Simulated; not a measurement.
# La4CuLiO8, BLYP: a self-consistent calculation at fixed positions

Program: an electronic-structure code (development build), plane waves with its own PAW datasets. The cell is strained, with displaced atoms. It was generated, and needn't be a real material.

## Input

Lengths are in Å, energies in eV and positions fractional. Keys for the starting density, mixing and convergence are left out.

```yaml
crystal:
  lattice:
    - [-5.249682, 0.002677, 0.012411]
    - [0.002677, -5.252143, -0.00697]
    - [-0.016882, 2.634802, 6.618404]
  atoms:
    - { symbol: La, position: [0.998641, 0.350231, 0.703249] }
    - { symbol: La, position: [0.036308, 0.612374, 0.262782] }
    - { symbol: La, position: [0.508091, 0.877552, 0.734925] }
    - { symbol: La, position: [0.490343, 0.14224, 0.291317] }
    - { symbol: Cu, position: [0.026941, 0.009823, 0.015878] }
    - { symbol: Li, position: [0.500898, 0.500071, 0.018074] }
    - { symbol: O, position: [0.73176, 0.778719, 0.010704] }
    - { symbol: O, position: [0.268293, 0.227068, 0.999907] }
    - { symbol: O, position: [0.758507, 0.262289, 0.013389] }
    - { symbol: O, position: [0.252628, 0.749906, 0.998067] }
    - { symbol: O, position: [0.989558, 0.197326, 0.371834] }
    - { symbol: O, position: [0.015909, 0.816861, 0.651393] }
    - { symbol: O, position: [0.499082, 0.681301, 0.359067] }
    - { symbol: O, position: [0.499529, 0.300214, 0.646022] }
kpoints:
  mp_grid: { grid: [4, 4, 3], shift: [0.5, 0.5, 0.5] }
magnetization:
  spin_polarized: false
scf:
  occupations: { method: fermi_dirac, width: 0.0242 }
  lower_state_search: "off"
hamiltonian:
  pseudopotentials: { kind: paw }
  xc: blyp
basis:
  ecutwfc: 420
```

## Result

- Free energy: -36488.6499 eV per cell, -2606.3321 eV per atom (its zero depends on the PAW datasets)
- Energy extrapolated to zero smearing: -36488.6499 eV per cell
- Valence electrons: 114
- k-points at the start of the run: 24
- Spin: not polarised

Electrons near each atom are the smooth valence density's integral over a sphere (radii in Å: La 1.40, Cu 1.40, Li 1.40, O 0.95). The spheres may overlap, only waves up to 11 Å⁻¹ are summed, and the values aren't ionic charges.

| Atom | Electrons |
|---|---|
| La 1 | 8.26 |
| La 2 | 8.24 |
| La 3 | 8.24 |
| La 4 | 8.26 |
| Cu 5 | 20.05 |
| Li 6 | 4.44 |
| O 7 | 5.67 |
| O 8 | 5.81 |
| O 9 | 5.69 |
| O 10 | 5.75 |
| O 11 | 5.71 |
| O 12 | 5.63 |
| O 13 | 5.64 |
| O 14 | 5.67 |

Long-wave Fourier components of the smooth valence density, as the integral over the cell of the density times exp(-iG·r), in electrons:

| h k l | d, Å | Re | Im |
|---|---|---|---|
| 0 0 1 | 6.615 | 22.5 | -2.27 |
| 1 0 0 | 5.250 | 13.0 | -4.78 |
| 0 1 -1 | 4.886 | 15.9 | 0.16 |
| 0 1 0 | 4.877 | 15.7 | -3.14 |
| 1 0 1 | 4.122 | 11.5 | -3.58 |
| 1 0 -1 | 4.103 | 13.2 | -1.25 |
| 1 -1 1 | 3.581 | 15.5 | -3.12 |
| 1 1 0 | 3.575 | 11.5 | -3.75 |
| 1 1 -1 | 3.572 | 13.4 | -1.33 |
| 1 -1 0 | 3.572 | 9.17 | -0.30 |
| 0 1 -2 | 3.382 | 14.7 | -0.12 |
| 0 1 1 | 3.373 | 13.9 | 2.26 |
| 0 0 2 | 3.307 | 14.5 | -4.88 |
| 1 -1 2 | 2.848 | 10.9 | -3.45 |

This state isn't known to be the ground state.
